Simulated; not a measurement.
# NdMn2Si2, PBE: a self-consistent calculation at fixed positions

Program: an electronic-structure code (development build), plane waves with its own PAW datasets. The cell matches entry 1008546 of the Crystallography Open Database, at 0.989 times its volume per atom.

## Input

Lengths are in Å, energies in eV and positions fractional. Keys for the starting density, mixing and convergence are left out.

```yaml
crystal:
  lattice:
    - [-1.99181973, 1.99181973, 5.23612441]
    - [1.99181973, -1.99181973, 5.23612441]
    - [1.99181973, 1.99181973, -5.23612441]
  atoms:
    - { symbol: Nd, position: [0.0, 0.0, 0.0] }
    - { symbol: Mn, position: [0.75, 0.25, 0.5] }
    - { symbol: Mn, position: [0.25, 0.75, 0.5] }
    - { symbol: Si, position: [0.3806, 0.3806, 0.0] }
    - { symbol: Si, position: [0.6194, 0.6194, 0.0] }
kpoints:
  mp_grid: { grid: [5, 5, 6], shift: [0.0, 0.0, 0.5] }
magnetization:
  spin_polarized: true
scf:
  occupations: { method: fermi_dirac }
hamiltonian:
  pseudopotentials: { kind: paw }
  xc: pbe
basis:
  ecutwfc: 420
```

## Result

- Free energy: -16403.0924 eV per cell, -3280.6185 eV per atom (its zero depends on the PAW datasets)
- Energy extrapolated to zero smearing: -16403.0070 eV per cell
- Valence electrons: 52
- k-points at the start of the run: 45
- Spin: collinear
- Total spin moment of the cell: about 0.6 μB

Electrons near each atom are the smooth valence density's integral over a sphere (radii in Å: Nd 1.40, Mn 1.40, Si 1.40). The spheres may overlap, only waves up to 11 Å⁻¹ are summed, and the values aren't ionic charges. The spin moments are the program's own, from other spheres that don't overlap.

| Atom | Electrons | Spin moment, μB |
|---|---|---|
| Nd 1 | 11.59 | -3.20 |
| Mn 2 | 14.68 | 2.04 |
| Mn 3 | 14.68 | 2.04 |
| Si 4 | 3.70 | -0.07 |
| Si 5 | 3.70 | -0.07 |

Long-wave Fourier components of the smooth valence density, as its integral over the cell times exp(-iG·r), in electrons:

| h k l | d, Å | Re | Im |
|---|---|---|---|
| 1 1 -1 | 5.236 | -15.4 | 0.00 |
| 0 1 0 | 3.723 | 5.71 | 0.00 |
| 0 1 -1 | 3.723 | 5.71 | 0.00 |
| 1 0 0 | 3.723 | 5.71 | 0.00 |
| 1 0 -1 | 3.723 | 5.71 | 0.00 |
| 0 0 1 | 2.817 | -12.2 | 0.00 |
| 1 -1 0 | 2.817 | -12.2 | 0.00 |
| 1 2 -2 | 2.625 | 6.30 | 0.00 |
| 1 2 -1 | 2.625 | 6.30 | 0.00 |
| 2 1 -2 | 2.625 | 6.30 | 0.00 |
| 2 1 -1 | 2.625 | 6.30 | 0.00 |
| 2 2 -2 | 2.618 | 22.8 | 0.00 |
| 0 2 -1 | 2.481 | 23.1 | 0.00 |
| 1 1 0 | 2.481 | 23.1 | 0.00 |

This state isn't known to be the ground state. An open f shell has many self-consistent states, and a run often ends in a higher one.
